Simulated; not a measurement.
# EuYb, PBE: a self-consistent calculation at fixed positions

Program: an electronic-structure code (development build), plane waves with its own PAW datasets. The cell is a known structure type with other elements put in, at an estimated volume. It was generated, and needn't be a real material.

## Input

Lengths are in Å, energies in eV and positions fractional. Keys for the starting density, mixing and convergence are left out.

```yaml
crystal:
  lattice:
    - [4.000688, 0.0, 0.0]
    - [0.0, 4.000688, 0.0]
    - [0.0, 0.0, 4.000688]
  atoms:
    - { symbol: Eu, position: [0.0, 0.0, 0.0] }
    - { symbol: Yb, position: [0.5, 0.5, 0.5] }
kpoints:
  mp_grid: { grid: [5, 5, 5], shift: [0.0, 0.0, 0.0] }
magnetization:
  spin_polarized: false
scf:
  occupations: { method: cold, width: 0.0268 }
  lower_state_search: "off"
hamiltonian:
  pseudopotentials: { kind: paw }
  xc: pbe
basis:
  ecutwfc: 420
```

## Result

- Free energy: -22554.3040 eV per cell, -11277.1520 eV per atom (its zero depends on the PAW datasets)
- Energy extrapolated to zero smearing: -22554.3025 eV per cell
- Valence electrons: 41
- k-points at the start of the run: 10
- Spin: not polarised

Electrons near each atom are the smooth valence density's integral over a sphere (radii in Å: Eu 1.40, Yb 1.40). The spheres may overlap, only waves up to 11 Å⁻¹ are summed, and the values aren't ionic charges.

| Atom | Electrons |
|---|---|
| Eu 1 | 14.78 |
| Yb 2 | 22.05 |

Long-wave Fourier components of the smooth valence density, as its integral over the cell times exp(-iG·r), in electrons:

| h k l | d, Å | Re | Im |
|---|---|---|---|
| 0 0 1 | 4.001 | -7.01 | 0.00 |
| 0 1 0 | 4.001 | -7.01 | 0.00 |
| 1 0 0 | 4.001 | -7.01 | 0.00 |
| 0 1 1 | 2.829 | 24.9 | 0.00 |
| 0 1 -1 | 2.829 | 24.9 | 0.00 |
| 1 0 1 | 2.829 | 24.9 | 0.00 |
| 1 0 -1 | 2.829 | 24.9 | 0.00 |
| 1 1 0 | 2.829 | 24.9 | 0.00 |
| 1 -1 0 | 2.829 | 24.9 | 0.00 |
| 1 1 1 | 2.310 | -6.36 | 0.00 |
| 1 1 -1 | 2.310 | -6.36 | 0.00 |
| 1 -1 1 | 2.310 | -6.36 | 0.00 |
| 1 -1 -1 | 2.310 | -6.36 | 0.00 |
| 0 0 2 | 2.000 | 18.0 | 0.00 |

A later search on this cell and these settings reached a state 24 meV per atom lower, so the state above isn't the ground state.
